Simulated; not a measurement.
# Br6C2, PBE: a self-consistent calculation at fixed positions

Program: an electronic-structure code (development build), plane waves with its own PAW datasets. The cell is a known structure type with other elements put in, at an estimated volume. It was generated, and needn't be a real material.

## Input

Lengths are in Å, energies in eV and positions fractional. Keys for the starting density, mixing and convergence are left out.

```yaml
crystal:
  lattice:
    - [3.379866, 5.841215, 0.0]
    - [3.379866, -5.841215, 0.0]
    - [2.25546, 0.0, -5.975216]
  atoms:
    - { symbol: Br, position: [0.224, 0.224, 0.798] }
    - { symbol: Br, position: [0.776, 0.776, 0.202] }
    - { symbol: Br, position: [0.962, 0.6, 0.736] }
    - { symbol: Br, position: [0.4, 0.038, 0.264] }
    - { symbol: Br, position: [0.038, 0.4, 0.264] }
    - { symbol: Br, position: [0.6, 0.962, 0.736] }
    - { symbol: C, position: [0.175, 0.825, 0.0] }
    - { symbol: C, position: [0.825, 0.175, 0.0] }
kpoints:
  mp_grid: { grid: [3, 3, 3], shift: [0.0, 0.0, 0.0] }
magnetization:
  spin_polarized: false
scf:
  occupations: { method: gaussian, width: 0.0182 }
  lower_state_search: "off"
hamiltonian:
  pseudopotentials: { kind: paw }
  xc: pbe
basis:
  ecutwfc: 420
```

## Result

- Free energy: -17189.9342 eV per cell, -2148.7418 eV per atom (its zero depends on the PAW datasets)
- Energy extrapolated to zero smearing: -17189.9320 eV per cell
- Valence electrons: 50
- k-points at the start of the run: 10
- Spin: not polarised

Electrons near each atom are the smooth valence density's integral over a sphere (radii in Å: Br 1.40, C 1.06). The spheres may overlap, only waves up to 11 Å⁻¹ are summed, and the values aren't ionic charges.

| Atom | Electrons |
|---|---|
| Br 1 | 5.81 |
| Br 2 | 5.81 |
| Br 3 | 5.80 |
| Br 4 | 5.80 |
| Br 5 | 5.80 |
| Br 6 | 5.80 |
| C 7 | 2.90 |
| C 8 | 2.90 |

Long-wave Fourier components of the smooth valence density, as its integral over the cell times exp(-iG·r), in electrons:

| h k l | d, Å | Re | Im |
|---|---|---|---|
| 0 0 1 | 5.975 | 8.00 | 0.00 |
| 1 -1 0 | 5.841 | -7.04 | 0.00 |
| 0 1 0 | 5.562 | 6.38 | 0.00 |
| 1 0 0 | 5.562 | 6.38 | 0.00 |
| 0 1 1 | 4.900 | 4.25 | 0.00 |
| 1 0 1 | 4.900 | 4.25 | 0.00 |
| 1 -1 1 | 4.177 | 0.33 | 0.00 |
| 1 -1 -1 | 4.177 | 0.33 | 0.00 |
| 0 1 -1 | 3.557 | 1.62 | 0.00 |
| 1 0 -1 | 3.557 | 1.62 | 0.00 |
| 1 1 1 | 3.322 | 0.84 | 0.00 |
| 1 -2 0 | 3.316 | -5.89 | 0.00 |
| 2 -1 0 | 3.316 | -5.89 | 0.00 |
| 1 1 0 | 3.162 | -12.7 | 0.00 |

This state isn't known to be the ground state.
